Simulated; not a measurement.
# Ga6Dy2, PBE: a self-consistent calculation at fixed positions

Program: an electronic-structure code (development build), plane waves with its own PAW datasets. The cell matches entry 1524226 of the Crystallography Open Database, at 1.028 times its volume per atom.

## Input

Lengths are in Å, energies in eV and positions fractional. Keys for the starting density, mixing and convergence are left out.

```yaml
crystal:
  lattice:
    - [4.31007017, 0.0, 0.0]
    - [0.0, 8.62014035, 0.0]
    - [0.0, 0.0, 4.31007017]
  atoms:
    - { symbol: Ga, position: [0.0, 0.25, 0.5] }
    - { symbol: Ga, position: [0.0, 0.75, 0.5] }
    - { symbol: Ga, position: [0.5, 0.0, 0.5] }
    - { symbol: Ga, position: [0.5, 0.5, 0.5] }
    - { symbol: Ga, position: [0.5, 0.25, 0.0] }
    - { symbol: Ga, position: [0.5, 0.75, 0.0] }
    - { symbol: Dy, position: [0.0, 0.0, 0.0] }
    - { symbol: Dy, position: [0.0, 0.5, 0.0] }
kpoints:
  mp_grid: { grid: [4, 2, 4], shift: [0.5, 0.5, 0.5] }
magnetization:
  spin_polarized: true
scf:
  occupations: { method: fermi_dirac }
hamiltonian:
  pseudopotentials: { kind: paw }
  xc: pbe
basis:
  ecutwfc: 420
```

## Result

- Free energy: -43912.9896 eV per cell, -5489.1237 eV per atom (its zero depends on the PAW datasets)
- Energy extrapolated to zero smearing: -43912.8351 eV per cell
- Valence electrons: 118
- k-points at the start of the run: 16 (the crystal's symmetry wasn't imposed)
- Spin: collinear
- Total spin moment of the cell: about 0.0 μB

Electrons near each atom are the smooth valence density's integral over a sphere (radii in Å: Ga 1.40, Dy 1.40). The spheres may overlap, only waves up to 11 Å⁻¹ are summed, and the values aren't ionic charges. The spin moments are the program's own, from other spheres that don't overlap.

| Atom | Electrons | Spin moment, μB |
|---|---|---|
| Ga 1 | 11.94 | 0.00 |
| Ga 2 | 11.94 | 0.00 |
| Ga 3 | 11.94 | 0.02 |
| Ga 4 | 11.94 | -0.02 |
| Ga 5 | 11.94 | 0.00 |
| Ga 6 | 11.94 | 0.00 |
| Dy 7 | 17.94 | -4.70 |
| Dy 8 | 17.94 | 4.70 |

Long-wave Fourier components of the smooth valence density, as its integral over the cell times exp(-iG·r), in electrons:

| h k l | d, Å | Re | Im |
|---|---|---|---|
| 0 2 0 | 4.310 | 9.75 | 0.00 |
| 0 0 1 | 4.310 | 9.75 | 0.00 |
| 1 0 0 | 4.310 | 9.75 | 0.00 |
| 0 2 1 | 3.048 | 7.00 | 0.00 |
| 0 2 -1 | 3.048 | 7.00 | 0.00 |
| 1 2 0 | 3.048 | 7.01 | 0.00 |
| 1 -2 0 | 3.048 | 7.01 | 0.00 |
| 1 0 1 | 3.048 | 7.01 | 0.00 |
| 1 0 -1 | 3.048 | 7.01 | 0.00 |
| 1 2 1 | 2.488 | 70.0 | 0.00 |
| 1 2 -1 | 2.488 | 70.0 | 0.00 |
| 1 -2 1 | 2.488 | 70.0 | 0.00 |
| 1 -2 -1 | 2.488 | 70.0 | 0.00 |
| 0 4 0 | 2.155 | 62.6 | 0.00 |

This state isn't known to be the ground state. An open f shell has many self-consistent states, and a run often ends in a higher one.
